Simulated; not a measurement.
# Co2In6, r2SCAN +U: a self-consistent calculation at fixed positions

Program: an electronic-structure code (development build), plane waves with its own PAW datasets. The cell is a known structure type with other elements put in, at an estimated volume. It was generated, and needn't be a real material.

## Input

Lengths are in Å, energies in eV and positions fractional. Keys for the starting density, mixing and convergence are left out.

```yaml
crystal:
  lattice:
    - [5.804334, 0.0, 0.0]
    - [0.0, 5.804334, 0.0]
    - [0.0, 0.0, 5.804334]
  atoms:
    - { symbol: Co, position: [0.0, 0.0, 0.0] }
    - { symbol: Co, position: [0.5, 0.5, 0.5] }
    - { symbol: In, position: [0.25, 0.0, 0.5] }
    - { symbol: In, position: [0.5, 0.75, 0.0] }
    - { symbol: In, position: [0.75, 0.0, 0.5] }
    - { symbol: In, position: [0.5, 0.25, 0.0] }
    - { symbol: In, position: [0.0, 0.5, 0.75] }
    - { symbol: In, position: [0.0, 0.5, 0.25] }
kpoints:
  mp_grid: { grid: [3, 3, 3], shift: [0.0, 0.0, 0.0] }
magnetization:
  spin_polarized: false
scf:
  occupations: { method: fermi_dirac }
  lower_state_search: "off"
hamiltonian:
  pseudopotentials: { kind: paw }
  xc: r2scan
  hubbard:
    projectors: all-electron-ortho-atomic
    sites: [{ species: Co, l: d, u_eff: 4.37 }]
basis:
  ecutwfc: 500
```

## Result

- Free energy: -43923.3984 eV per cell, -5490.4248 eV per atom (its zero depends on the PAW datasets)
- Energy extrapolated to zero smearing: -43923.2953 eV per cell
- Valence electrons: 112
- k-points at the start of the run: 4
- Spin: not polarised

Electrons near each atom are the smooth valence density's integral over a sphere (radii in Å: Co 1.39, In 1.40). The spheres may overlap, only waves up to 11 Å⁻¹ are summed, and the values aren't ionic charges.

| Atom | Electrons |
|---|---|
| Co 1 | 16.01 |
| Co 2 | 16.01 |
| In 3 | 11.38 |
| In 4 | 11.38 |
| In 5 | 11.38 |
| In 6 | 11.38 |
| In 7 | 11.38 |
| In 8 | 11.38 |

Eigenvalues of the Hubbard occupation matrices (for one spin):

- Co 1 3d: 0.56 0.56 0.96 0.96 0.96
- Co 2 3d: 0.56 0.56 0.96 0.96 0.96

Long-wave Fourier components of the smooth valence density, as its integral over the cell times exp(-iG·r), in electrons:

| h k l | d, Å | Re | Im |
|---|---|---|---|
| 0 1 1 | 4.104 | 9.85 | 0.00 |
| 0 1 -1 | 4.104 | 9.85 | 0.00 |
| 1 0 1 | 4.104 | 9.85 | 0.00 |
| 1 0 -1 | 4.104 | 9.85 | 0.00 |
| 1 1 0 | 4.104 | 9.85 | 0.00 |
| 1 -1 0 | 4.104 | 9.85 | 0.00 |
| 0 0 2 | 2.902 | 39.5 | 0.00 |
| 0 2 0 | 2.902 | 39.5 | 0.00 |
| 2 0 0 | 2.902 | 39.5 | 0.00 |
| 0 1 2 | 2.596 | 26.2 | 0.00 |
| 0 1 -2 | 2.596 | 26.2 | 0.00 |
| 0 2 1 | 2.596 | -26.2 | 0.00 |
| 0 2 -1 | 2.596 | -26.2 | 0.00 |
| 1 0 2 | 2.596 | -26.2 | 0.00 |

A later search on this cell and these settings reached a state 66 meV per atom lower, so the state above isn't the ground state.
